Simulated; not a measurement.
# S4MgPd3, r2SCAN: a self-consistent calculation at fixed positions

Program: an electronic-structure code (development build), plane waves with its own PAW datasets. The cell is a known structure type with other elements put in, at an estimated volume. It was generated, and needn't be a real material.

## Input

Lengths are in Å, energies in eV and positions fractional. Keys for the starting density, mixing and convergence are left out.

```yaml
crystal:
  lattice:
    - [-3.389111, 3.389111, 3.389111]
    - [3.389111, -3.389111, 3.389111]
    - [3.389111, 3.389111, -3.389111]
  atoms:
    - { symbol: S, position: [0.334, 0.334, 0.334] }
    - { symbol: S, position: [0.666, 0.0, 0.0] }
    - { symbol: S, position: [0.0, 0.0, 0.666] }
    - { symbol: S, position: [0.0, 0.666, 0.0] }
    - { symbol: Mg, position: [0.0, 0.0, 0.0] }
    - { symbol: Pd, position: [0.0, 0.5, 0.5] }
    - { symbol: Pd, position: [0.5, 0.0, 0.5] }
    - { symbol: Pd, position: [0.5, 0.5, 0.0] }
kpoints:
  mp_grid: { grid: [4, 4, 4], shift: [0.5, 0.5, 0.5] }
magnetization:
  spin_polarized: false
scf:
  occupations: { method: cold, width: 0.1792 }
  lower_state_search: "off"
hamiltonian:
  pseudopotentials: { kind: paw }
  xc: r2scan
basis:
  ecutwfc: 500
```

## Result

- Free energy: -26500.6354 eV per cell, -3312.5794 eV per atom (its zero depends on the PAW datasets)
- Energy extrapolated to zero smearing: -26500.6510 eV per cell
- Valence electrons: 88
- k-points at the start of the run: 6
- Spin: not polarised

Electrons near each atom are the smooth valence density's integral over a sphere (radii in Å: S 1.32, Mg 1.40, Pd 1.40). The spheres may overlap, only waves up to 11 Å⁻¹ are summed, and the values aren't ionic charges.

| Atom | Electrons |
|---|---|
| S 1 | 5.30 |
| S 2 | 5.30 |
| S 3 | 5.30 |
| S 4 | 5.30 |
| Mg 5 | 11.44 |
| Pd 6 | 16.85 |
| Pd 7 | 16.85 |
| Pd 8 | 16.85 |

Long-wave Fourier components of the smooth valence density, as its integral over the cell times exp(-iG·r), in electrons:

| h k l | d, Å | Re | Im |
|---|---|---|---|
| 0 0 1 | 4.793 | -2.10 | 0.00 |
| 0 1 0 | 4.793 | -2.10 | 0.00 |
| 0 1 -1 | 4.793 | -2.10 | 0.00 |
| 1 0 0 | 4.793 | -2.10 | 0.00 |
| 1 0 -1 | 4.793 | -2.10 | 0.00 |
| 1 -1 0 | 4.793 | -2.10 | 0.00 |
| 1 1 -1 | 3.389 | 39.2 | 0.00 |
| 1 -1 1 | 3.389 | 39.2 | 0.00 |
| 1 -1 -1 | 3.389 | 39.2 | 0.00 |
| 0 1 1 | 2.767 | -4.98 | 5.76 |
| 0 1 -2 | 2.767 | -4.98 | 5.76 |
| 0 2 -1 | 2.767 | -4.98 | -5.76 |
| 1 0 1 | 2.767 | -4.98 | 5.76 |
| 1 0 -2 | 2.767 | -4.98 | 5.76 |

This state isn't known to be the ground state.
